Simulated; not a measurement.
# Rh4Re2, a composed functional +U: a self-consistent calculation at fixed positions

Program: an electronic-structure code (development build), plane waves with its own PAW datasets. The cell is a known structure type with other elements put in, at an estimated volume. It was generated, and needn't be a real material.

## Input

Lengths are in Å, energies in eV and positions fractional. Keys for the starting density, mixing and convergence are left out.

```yaml
crystal:
  lattice:
    - [0.0, 3.444472, 3.444472]
    - [3.444472, 0.0, 3.444472]
    - [3.444472, 3.444472, 0.0]
  atoms:
    - { symbol: Rh, position: [0.625, 0.625, 0.625] }
    - { symbol: Rh, position: [0.125, 0.625, 0.625] }
    - { symbol: Rh, position: [0.625, 0.625, 0.125] }
    - { symbol: Rh, position: [0.625, 0.125, 0.625] }
    - { symbol: Re, position: [0.0, 0.0, 0.0] }
    - { symbol: Re, position: [0.25, 0.25, 0.25] }
kpoints:
  mp_grid: { grid: [5, 5, 5], shift: [0.0, 0.0, 0.0] }
magnetization:
  spin_polarized: false
scf:
  occupations: { method: fermi_dirac }
  lower_state_search: "off"
hamiltonian:
  pseudopotentials: { kind: paw }
  xc: { exchange: rpbe, correlation: none }
  hubbard:
    projectors: all-electron-ortho-atomic
    sites: [{ species: Re, l: d, u_eff: 0.66 }]
basis:
  ecutwfc: 420
```

## Result

- Free energy: -46885.6204 eV per cell, -7814.2701 eV per atom (its zero depends on the PAW datasets)
- Energy extrapolated to zero smearing: -46885.5192 eV per cell
- Valence electrons: 98
- k-points at the start of the run: 10
- Spin: not polarised

Electrons near each atom are the smooth valence density's integral over a sphere (radii in Å: Rh 1.40, Re 1.40). The spheres may overlap, only waves up to 11 Å⁻¹ are summed, and the values aren't ionic charges.

| Atom | Electrons |
|---|---|
| Rh 1 | 17.01 |
| Rh 2 | 17.01 |
| Rh 3 | 17.01 |
| Rh 4 | 17.01 |
| Re 5 | 13.52 |
| Re 6 | 13.52 |

Eigenvalues of the Hubbard occupation matrices (for one spin):

- Re 5 5d: 0.56 0.56 0.62 0.62 0.62
- Re 6 5d: 0.56 0.56 0.62 0.62 0.62

Long-wave Fourier components of the smooth valence density, as its integral over the cell times exp(-iG·r), in electrons:

| h k l | d, Å | Re | Im |
|---|---|---|---|
| 0 1 0 | 3.977 | -7.77 | 7.77 |
| 1 0 0 | 3.977 | -7.77 | 7.77 |
| 0 0 1 | 3.977 | -7.77 | 7.77 |
| 1 1 1 | 3.977 | -7.77 | -7.77 |
| 1 -1 0 | 2.436 | 12.5 | 0.00 |
| 0 1 -1 | 2.436 | 12.5 | 0.00 |
| 1 0 -1 | 2.436 | 12.5 | 0.00 |
| 1 1 2 | 2.436 | 12.5 | 0.00 |
| 1 2 1 | 2.436 | 12.5 | 0.00 |
| 2 1 1 | 2.436 | 12.5 | 0.00 |
| 0 2 1 | 2.077 | 14.8 | 14.8 |
| 2 0 1 | 2.077 | 14.8 | 14.8 |
| 0 1 2 | 2.077 | 14.8 | 14.8 |
| 1 0 2 | 2.077 | 14.8 | 14.8 |

This state isn't known to be the ground state.
